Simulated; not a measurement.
# Bi8Mn2S13Se, a composed functional: a self-consistent calculation at fixed positions

Program: an electronic-structure code (development build), plane waves with its own PAW datasets. The cell is a crystal's, with a point defect. It was generated, and needn't be a real material.

## Input

Lengths are in Å, energies in eV and positions fractional. Keys for the starting density, mixing and convergence are left out.

```yaml
crystal:
  lattice:
    - [0.015921, 7.897264, 0.080381]
    - [6.580387, -1.961367, -0.159665]
    - [3.31941, -0.10978, -11.771237]
  atoms:
    - { symbol: Bi, position: [0.054428, 0.238874, 0.063895] }
    - { symbol: Bi, position: [0.565582, 0.247353, 0.066819] }
    - { symbol: Bi, position: [0.430684, 0.761705, 0.930038] }
    - { symbol: Bi, position: [0.926388, 0.758034, 0.929763] }
    - { symbol: Bi, position: [0.158902, 0.618047, 0.337398] }
    - { symbol: Bi, position: [0.659117, 0.653949, 0.341804] }
    - { symbol: Bi, position: [0.332402, 0.351805, 0.668802] }
    - { symbol: Bi, position: [0.843929, 0.353199, 0.666972] }
    - { symbol: Mn, position: [0.002849, 0.007265, 0.503072] }
    - { symbol: Mn, position: [0.487448, 0.002128, 0.503289] }
    - { symbol: S, position: [0.499284, 0.950426, 0.294173] }
    - { symbol: S, position: [0.978703, 0.934217, 0.296748] }
    - { symbol: S, position: [0.029505, 0.069523, 0.70476] }
    - { symbol: S, position: [0.501932, 0.06594, 0.704528] }
    - { symbol: S, position: [0.135646, 0.524705, 0.856846] }
    - { symbol: S, position: [0.632195, 0.529782, 0.853213] }
    - { symbol: S, position: [0.371294, 0.485017, 0.141961] }
    - { symbol: Se, position: [0.883832, 0.474257, 0.152172] }
    - { symbol: S, position: [0.170342, 0.694115, 0.542305] }
    - { symbol: S, position: [0.661515, 0.674512, 0.539937] }
    - { symbol: S, position: [0.325529, 0.277962, 0.455144] }
    - { symbol: S, position: [0.823963, 0.27477, 0.458475] }
    - { symbol: S, position: [0.25461, 0.993491, 0.000933] }
    - { symbol: S, position: [0.736471, 0.995025, 0.007481] }
kpoints:
  mp_grid: { grid: [3, 3, 2], shift: [0.0, 0.5, 0.0] }
magnetization:
  spin_polarized: false
scf:
  occupations: { method: methfessel_paxton, width: 0.0126 }
  lower_state_search: "off"
hamiltonian:
  pseudopotentials: { kind: paw }
  xc:
    exchange: { pbe: { weight: 1.0, kappa: 0.732, mu: 0.2466 } }
    correlation: lyp
basis:
  ecutwfc: 420
```

## Result

- Free energy: -124486.3324 eV per cell, -5186.9305 eV per atom (its zero depends on the PAW datasets)
- Energy extrapolated to zero smearing: -124486.3321 eV per cell
- Valence electrons: 244
- k-points at the start of the run: 10
- Spin: not polarised

Electrons near each atom are the smooth valence density's integral over a sphere (radii in Å: Bi 1.40, Mn 1.40, S 1.32, Se 1.40). The spheres may overlap, only waves up to 11 Å⁻¹ are summed, and the values aren't ionic charges.

| Atom | Electrons |
|---|---|
| Bi 1 | 12.67 |
| Bi 2 | 12.67 |
| Bi 3 | 12.69 |
| Bi 4 | 12.66 |
| Bi 5 | 12.58 |
| Bi 6 | 12.75 |
| Bi 7 | 12.68 |
| Bi 8 | 12.61 |
| Mn 9 | 13.96 |
| Mn 10 | 13.96 |
| S 11 | 5.25 |
| S 12 | 5.24 |
| S 13 | 5.34 |
| S 14 | 5.30 |
| S 15 | 5.27 |
| S 16 | 5.26 |
| S 17 | 5.24 |
| Se 18 | 15.01 |
| S 19 | 5.24 |
| S 20 | 5.32 |
| S 21 | 5.24 |
| S 22 | 5.22 |
| S 23 | 5.30 |
| S 24 | 5.32 |

Long-wave Fourier components of the smooth valence density, as its integral over the cell times exp(-iG·r), in electrons:

| h k l | d, Å | Re | Im |
|---|---|---|---|
| 0 0 1 | 11.696 | -4.01 | -6.55 |
| 1 0 0 | 7.555 | 7.33 | 4.98 |
| 1 0 1 | 6.553 | 11.1 | -0.24 |
| 0 1 1 | 6.377 | -4.39 | 9.14 |
| 0 1 0 | 6.299 | -7.87 | -4.11 |
| 1 0 -1 | 6.158 | -3.72 | 11.1 |
| 0 0 2 | 5.848 | 37.7 | -8.13 |
| 1 -1 0 | 5.726 | -8.16 | -2.45 |
| 1 -1 -1 | 5.640 | -4.50 | -9.64 |
| 0 1 2 | 5.090 | -25.5 | 7.98 |
| 0 1 -1 | 4.973 | -26.0 | -7.15 |
| 1 0 2 | 4.785 | 1.72 | -9.37 |
| 1 -1 1 | 4.757 | -7.15 | 4.48 |
| 1 -1 -2 | 4.614 | 8.63 | -8.79 |

This state isn't known to be the ground state.
